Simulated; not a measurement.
# Pt2Rh4, a composed functional: a self-consistent calculation at fixed positions

Program: an electronic-structure code (development build), plane waves with its own PAW datasets. The cell is a known structure type with other elements put in, at an estimated volume. It was generated, and needn't be a real material.

## Input

Lengths are in Å, energies in eV and positions fractional. Keys for the starting density, mixing and convergence are left out.

```yaml
crystal:
  lattice:
    - [0.0, 0.0, 4.52641749]
    - [2.77441296, -2.77441296, 2.26320825]
    - [2.77441296, 2.77441296, -2.26320825]
  atoms:
    - { symbol: Pt, position: [0.25, 0.0, 0.0] }
    - { symbol: Pt, position: [0.75, 0.0, 0.0] }
    - { symbol: Rh, position: [0.6608, 0.5, 0.8216] }
    - { symbol: Rh, position: [0.1608, 0.1784, 0.5] }
    - { symbol: Rh, position: [0.3392, 0.5, 0.1784] }
    - { symbol: Rh, position: [0.8392, 0.8216, 0.5] }
kpoints:
  mp_grid: { grid: [5, 5, 5], shift: [0.0, 0.5, 0.5] }
magnetization:
  spin_polarized: false
scf:
  occupations: { method: fermi_dirac }
  lower_state_search: "off"
hamiltonian:
  pseudopotentials: { kind: paw }
  xc:
    exchange: { pbe: { weight: 1.0, kappa: 0.605, mu: 0.2642 } }
    correlation: pbesol
basis:
  ecutwfc: 420
```

## Result

- Free energy: -50925.8780 eV per cell, -8487.6463 eV per atom (its zero depends on the PAW datasets)
- Energy extrapolated to zero smearing: -50925.7403 eV per cell
- Valence electrons: 104
- k-points at the start of the run: 18
- Spin: not polarised

Electrons near each atom are the smooth valence density's integral over a sphere (radii in Å: Pt 1.40, Rh 1.40). The spheres may overlap, only waves up to 11 Å⁻¹ are summed, and the values aren't ionic charges.

| Atom | Electrons |
|---|---|
| Pt 1 | 18.84 |
| Pt 2 | 18.84 |
| Rh 3 | 17.21 |
| Rh 4 | 17.21 |
| Rh 5 | 17.21 |
| Rh 6 | 17.21 |

Long-wave Fourier components of the smooth valence density, as its integral over the cell times exp(-iG·r), in electrons:

| h k l | d, Å | Re | Im |
|---|---|---|---|
| 0 0 1 | 3.924 | 11.8 | 0.00 |
| 0 1 0 | 3.924 | 11.8 | 0.00 |
| 0 1 -1 | 2.774 | 2.58 | 0.00 |
| 0 1 1 | 2.774 | 2.58 | 0.00 |
| 2 1 -1 | 2.263 | 16.3 | 0.00 |
| 1 0 1 | 2.176 | -23.1 | 0.00 |
| 1 0 -2 | 2.176 | 23.1 | 0.00 |
| 1 1 1 | 2.176 | 23.1 | 0.00 |
| 1 1 -2 | 2.176 | -23.1 | 0.00 |
| 1 2 0 | 2.176 | -23.1 | 0.00 |
| 1 2 -1 | 2.176 | 23.1 | 0.00 |
| 1 -1 0 | 2.176 | 23.1 | 0.00 |
| 1 -1 -1 | 2.176 | -23.1 | 0.00 |
| 0 0 2 | 1.962 | 17.4 | 0.00 |

This state isn't known to be the ground state.
